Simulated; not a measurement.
# BaSnAg2S4, PBE: a self-consistent calculation at fixed positions

Program: an electronic-structure code (development build), plane waves with its own PAW datasets. The cell is strained, with displaced atoms. It was generated, and needn't be a real material.

## Input

Lengths are in Å, energies in eV and positions fractional. Keys for the starting density, mixing and convergence are left out.

```yaml
crystal:
  lattice:
    - [-3.502605, 3.85099, 3.345776]
    - [3.512522, -3.875428, 3.385029]
    - [3.615778, 3.974798, -3.374717]
  atoms:
    - { symbol: Ba, position: [0.028562, 0.006242, 0.014939] }
    - { symbol: Sn, position: [0.535691, 0.007294, 0.492478] }
    - { symbol: Ag, position: [0.186607, 0.486811, 0.693083] }
    - { symbol: Ag, position: [0.821271, 0.407253, 0.292881] }
    - { symbol: S, position: [0.568682, 0.377971, 0.540627] }
    - { symbol: S, position: [0.850384, 0.998907, 0.452561] }
    - { symbol: S, position: [0.503925, 0.022332, 0.838651] }
    - { symbol: S, position: [0.153267, 0.630043, 0.16238] }
kpoints:
  mp_grid: { grid: [4, 4, 4], shift: [0.5, 0.0, 0.0] }
magnetization:
  spin_polarized: false
scf:
  occupations: { method: fermi_dirac }
  lower_state_search: "off"
hamiltonian:
  pseudopotentials: { kind: paw }
  xc: pbe
basis:
  ecutwfc: 420
```

## Result

- Free energy: -30766.1494 eV per cell, -3845.7687 eV per atom (its zero depends on the PAW datasets)
- Energy extrapolated to zero smearing: -30766.1493 eV per cell
- Valence electrons: 86
- k-points at the start of the run: 32
- Spin: not polarised

Electrons near each atom are the smooth valence density's integral over a sphere (radii in Å: Ba 1.40, Sn 1.40, Ag 1.40, S 1.32). The spheres may overlap, only waves up to 11 Å⁻¹ are summed, and the values aren't ionic charges.

| Atom | Electrons |
|---|---|
| Ba 1 | 7.34 |
| Sn 2 | 13.26 |
| Ag 3 | 18.00 |
| Ag 4 | 18.14 |
| S 5 | 5.61 |
| S 6 | 5.73 |
| S 7 | 5.51 |
| S 8 | 5.48 |

Long-wave Fourier components of the smooth valence density, as the integral over the cell of the density times exp(-iG·r), in electrons:

| h k l | d, Å | Re | Im |
|---|---|---|---|
| 0 0 1 | 5.344 | -18.9 | -1.82 |
| 1 -1 0 | 5.195 | -28.4 | 7.74 |
| 0 1 -1 | 5.121 | 7.43 | 6.46 |
| 1 0 0 | 5.084 | 5.47 | 2.95 |
| 0 1 0 | 4.901 | -9.60 | -11.3 |
| 1 0 -1 | 4.886 | -12.1 | -0.60 |
| 1 -1 1 | 3.912 | -5.61 | 2.77 |
| 1 -1 -1 | 3.563 | 28.6 | -11.7 |
| 1 1 -1 | 3.365 | 29.9 | 5.19 |
| 0 1 -2 | 3.091 | 26.7 | -5.86 |
| 1 0 1 | 3.079 | 29.2 | -11.3 |
| 1 -2 1 | 3.036 | 17.3 | -14.6 |
| 2 -1 0 | 3.017 | 22.3 | -0.66 |
| 1 0 -2 | 2.947 | 3.09 | 7.31 |

This state isn't known to be the ground state.
